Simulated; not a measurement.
# Eu4Au2Si6, PBE: a self-consistent calculation at fixed positions

Program: an electronic-structure code (development build), plane waves with its own PAW datasets. The cell is a known structure type with other elements put in, then strained and with its atoms displaced. It was generated, and needn't be a real material.

## Input

Lengths are in Å, energies in eV and positions fractional. Keys for the starting density, mixing and convergence are left out.

```yaml
crystal:
  lattice:
    - [-4.564228, 7.859802, -0.04445]
    - [4.443325, -0.096744, 4.244549]
    - [4.275975, 7.69337, -0.000197]
  atoms:
    - { symbol: Eu, position: [0.257433, 0.502923, 0.728459] }
    - { symbol: Eu, position: [0.754874, 0.513061, 0.238516] }
    - { symbol: Eu, position: [0.223873, 0.486127, 0.265511] }
    - { symbol: Eu, position: [0.748958, 0.52458, 0.7473] }
    - { symbol: Au, position: [0.667598, 0.000474, 0.667703] }
    - { symbol: Au, position: [0.354302, 0.018899, 0.325305] }
    - { symbol: Si, position: [0.160322, 0.994234, 0.168877] }
    - { symbol: Si, position: [0.832625, 0.98719, 0.836144] }
    - { symbol: Si, position: [0.84613, 0.989569, 0.31676] }
    - { symbol: Si, position: [0.176289, 0.021901, 0.649674] }
    - { symbol: Si, position: [0.653894, 0.97973, 0.174759] }
    - { symbol: Si, position: [0.319386, 0.99487, 0.842775] }
kpoints:
  mp_grid: { grid: [3, 4, 3], shift: [0.0, 0.5, 0.5] }
magnetization:
  spin_polarized: false
scf:
  occupations: { method: fermi_dirac }
  lower_state_search: "off"
hamiltonian:
  pseudopotentials: { kind: paw }
  xc: pbe
basis:
  ecutwfc: 420
```

## Result

- Free energy: -65159.8681 eV per cell, -5429.9890 eV per atom (its zero depends on the PAW datasets)
- Energy extrapolated to zero smearing: -65158.0928 eV per cell
- Valence electrons: 130
- k-points at the start of the run: 18
- Spin: not polarised

Electrons near each atom are the smooth valence density's integral over a sphere (radii in Å: Eu 1.40, Au 1.40, Si 1.40). The spheres may overlap, only waves up to 11 Å⁻¹ are summed, and the values aren't ionic charges.

| Atom | Electrons |
|---|---|
| Eu 1 | 14.67 |
| Eu 2 | 14.68 |
| Eu 3 | 14.67 |
| Eu 4 | 14.67 |
| Au 5 | 17.85 |
| Au 6 | 17.93 |
| Si 7 | 3.24 |
| Si 8 | 3.23 |
| Si 9 | 3.20 |
| Si 10 | 3.26 |
| Si 11 | 3.23 |
| Si 12 | 3.17 |

Long-wave Fourier components of the smooth valence density, as its integral over the cell times exp(-iG·r), in electrons:

| h k l | d, Å | Re | Im |
|---|---|---|---|
| 1 0 1 | 7.772 | -13.1 | 1.57 |
| 1 -1 0 | 5.767 | -10.4 | 0.05 |
| 1 0 0 | 5.699 | -13.2 | 1.09 |
| 0 1 1 | 5.650 | -13.7 | 0.95 |
| 0 0 1 | 5.616 | -15.2 | -0.86 |
| 1 -1 -1 | 4.418 | 25.8 | -6.97 |
| 0 1 0 | 4.222 | -7.12 | 0.72 |
| 2 -1 1 | 4.019 | 24.6 | -1.63 |
| 2 0 1 | 3.984 | 22.4 | -4.31 |
| 2 -1 0 | 3.904 | 28.6 | 5.10 |
| 1 1 2 | 3.901 | 28.4 | -2.64 |
| 1 0 2 | 3.901 | 24.1 | -1.54 |
| 2 0 2 | 3.886 | 24.7 | 6.35 |
| 0 1 2 | 3.780 | 25.8 | 0.83 |

This state isn't known to be the ground state.
